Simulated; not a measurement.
# H8Na2Si2, a composed functional: a self-consistent calculation at fixed positions

Program: an electronic-structure code (development build), plane waves with its own PAW datasets. The cell is a known structure type with other elements put in, at an estimated volume. It was generated, and needn't be a real material.

## Input

Lengths are in Å, energies in eV and positions fractional. Keys for the starting density, mixing and convergence are left out.

```yaml
crystal:
  lattice:
    - [3.517723, 3.234024, 0.0]
    - [3.517723, -3.234024, 0.0]
    - [0.0, 0.0, -7.057181]
  atoms:
    - { symbol: H, position: [0.1744, 0.1998, 0.75] }
    - { symbol: H, position: [0.8256, 0.8002, 0.25] }
    - { symbol: H, position: [0.1998, 0.1744, 0.25] }
    - { symbol: H, position: [0.8002, 0.8256, 0.75] }
    - { symbol: H, position: [0.6911, 0.3089, 0.572] }
    - { symbol: H, position: [0.3089, 0.6911, 0.072] }
    - { symbol: H, position: [0.3089, 0.6911, 0.428] }
    - { symbol: H, position: [0.6911, 0.3089, 0.928] }
    - { symbol: Na, position: [0.3534, 0.6466, 0.75] }
    - { symbol: Na, position: [0.6466, 0.3534, 0.25] }
    - { symbol: Si, position: [0.839, 0.161, 0.75] }
    - { symbol: Si, position: [0.161, 0.839, 0.25] }
kpoints:
  mp_grid: { grid: [4, 4, 3], shift: [0.5, 0.5, 0.0] }
magnetization:
  spin_polarized: false
scf:
  occupations: { method: methfessel_paxton, width: 0.2799 }
  lower_state_search: "off"
hamiltonian:
  pseudopotentials: { kind: paw }
  xc: { exchange: rpw86, correlation: none }
basis:
  ecutwfc: 420
```

## Result

- Free energy: -4357.3299 eV per cell, -363.1108 eV per atom (its zero depends on the PAW datasets)
- Energy extrapolated to zero smearing: -4357.3273 eV per cell
- Valence electrons: 34
- k-points at the start of the run: 12
- Spin: not polarised

Electrons near each atom are the smooth valence density's integral over a sphere (radii in Å: H 0.66, Na 1.40, Si 1.40). The spheres may overlap, only waves up to 11 Å⁻¹ are summed, and the values aren't ionic charges.

| Atom | Electrons |
|---|---|
| H 1 | 0.69 |
| H 2 | 0.69 |
| H 3 | 0.69 |
| H 4 | 0.69 |
| H 5 | 0.71 |
| H 6 | 0.71 |
| H 7 | 0.71 |
| H 8 | 0.71 |
| Na 9 | 8.26 |
| Na 10 | 8.26 |
| Si 11 | 3.58 |
| Si 12 | 3.58 |

Long-wave Fourier components of the smooth valence density, as its integral over the cell times exp(-iG·r), in electrons:

| h k l | d, Å | Re | Im |
|---|---|---|---|
| 0 1 0 | 4.762 | -6.82 | 0.00 |
| 1 0 0 | 4.762 | -6.82 | 0.00 |
| 0 1 1 | 3.947 | -7.06 | 0.00 |
| 0 1 -1 | 3.947 | 7.06 | 0.00 |
| 1 0 1 | 3.947 | 7.06 | 0.00 |
| 1 0 -1 | 3.947 | -7.06 | 0.00 |
| 0 0 2 | 3.529 | -18.3 | 0.00 |
| 1 1 0 | 3.518 | 18.0 | 0.00 |
| 1 -1 0 | 3.234 | -3.96 | 0.00 |
| 1 -1 1 | 2.940 | -14.1 | 0.00 |
| 1 -1 -1 | 2.940 | 14.1 | 0.00 |
| 0 1 2 | 2.835 | 5.13 | 0.00 |
| 0 1 -2 | 2.835 | 5.13 | 0.00 |
| 1 0 2 | 2.835 | 5.13 | 0.00 |

This state isn't known to be the ground state.
